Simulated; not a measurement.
# Zn3Tm3Tl3, r2SCAN: a self-consistent calculation at fixed positions

Program: an electronic-structure code (development build), plane waves with its own PAW datasets. The cell is a known structure type with other elements put in, then strained and with its atoms displaced. It was generated, and needn't be a real material.

## Input

Lengths are in Å, energies in eV and positions fractional. Keys for the starting density, mixing and convergence are left out.

```yaml
crystal:
  lattice:
    - [3.72818, 6.437744, 0.015343]
    - [-3.712071, 6.428443, -0.000169]
    - [0.009454, 0.00534, 4.53449]
  atoms:
    - { symbol: Zn, position: [0.252327, 0.729739, 0.505043] }
    - { symbol: Zn, position: [0.763806, 0.974849, 0.515079] }
    - { symbol: Zn, position: [0.993094, 0.244033, 0.49701] }
    - { symbol: Tm, position: [0.566365, 0.442544, 0.011104] }
    - { symbol: Tm, position: [0.444567, 0.989385, 0.993412] }
    - { symbol: Tm, position: [0.02586, 0.585074, 0.985098] }
    - { symbol: Tl, position: [0.649595, 0.677387, 0.48856] }
    - { symbol: Tl, position: [0.328228, 0.322479, 0.513105] }
    - { symbol: Tl, position: [0.020455, 0.99201, 0.003147] }
kpoints:
  mp_grid: { grid: [3, 3, 4], shift: [0.5, 0.0, 0.0] }
magnetization:
  spin_polarized: false
scf:
  occupations: { method: fermi_dirac, width: 0.0176 }
  lower_state_search: standard
hamiltonian:
  pseudopotentials: { kind: paw }
  xc: r2scan
basis:
  ecutwfc: 500
```

## Result

- Free energy: -83120.6154 eV per cell, -9235.6239 eV per atom (its zero depends on the PAW datasets)
- Energy extrapolated to zero smearing: -83120.5823 eV per cell
- Valence electrons: 144
- k-points at the start of the run: 19
- Spin: not polarised

Electrons near each atom are the smooth valence density's integral over a sphere (radii in Å: Zn 1.40, Tm 1.40, Tl 1.40). The spheres may overlap, only waves up to 11 Å⁻¹ are summed, and the values aren't ionic charges.

| Atom | Electrons |
|---|---|
| Zn 1 | 11.20 |
| Zn 2 | 11.12 |
| Zn 3 | 11.07 |
| Tm 4 | 20.82 |
| Tm 5 | 20.86 |
| Tm 6 | 20.82 |
| Tl 7 | 11.55 |
| Tl 8 | 11.53 |
| Tl 9 | 11.42 |

Long-wave Fourier components of the smooth valence density, as its integral over the cell times exp(-iG·r), in electrons:

| h k l | d, Å | Re | Im |
|---|---|---|---|
| 1 0 0 | 6.448 | -7.07 | -3.87 |
| 0 1 0 | 6.434 | -5.40 | 6.84 |
| 1 1 0 | 6.433 | -3.79 | 3.35 |
| 0 0 1 | 4.535 | 16.8 | 2.24 |
| 1 -1 0 | 3.720 | -2.50 | -4.05 |
| 2 1 0 | 3.720 | 3.53 | 15.5 |
| 1 0 1 | 3.717 | -6.38 | -0.72 |
| 1 2 0 | 3.712 | -14.8 | -11.8 |
| 0 1 -1 | 3.711 | -5.65 | 1.84 |
| 1 1 1 | 3.710 | -7.14 | -1.12 |
| 0 1 1 | 3.702 | -7.13 | 4.01 |
| 1 1 -1 | 3.702 | -1.02 | 5.35 |
| 1 0 -1 | 3.701 | -9.44 | -4.35 |
| 2 0 0 | 3.224 | 31.2 | -7.13 |

This state isn't known to be the ground state.
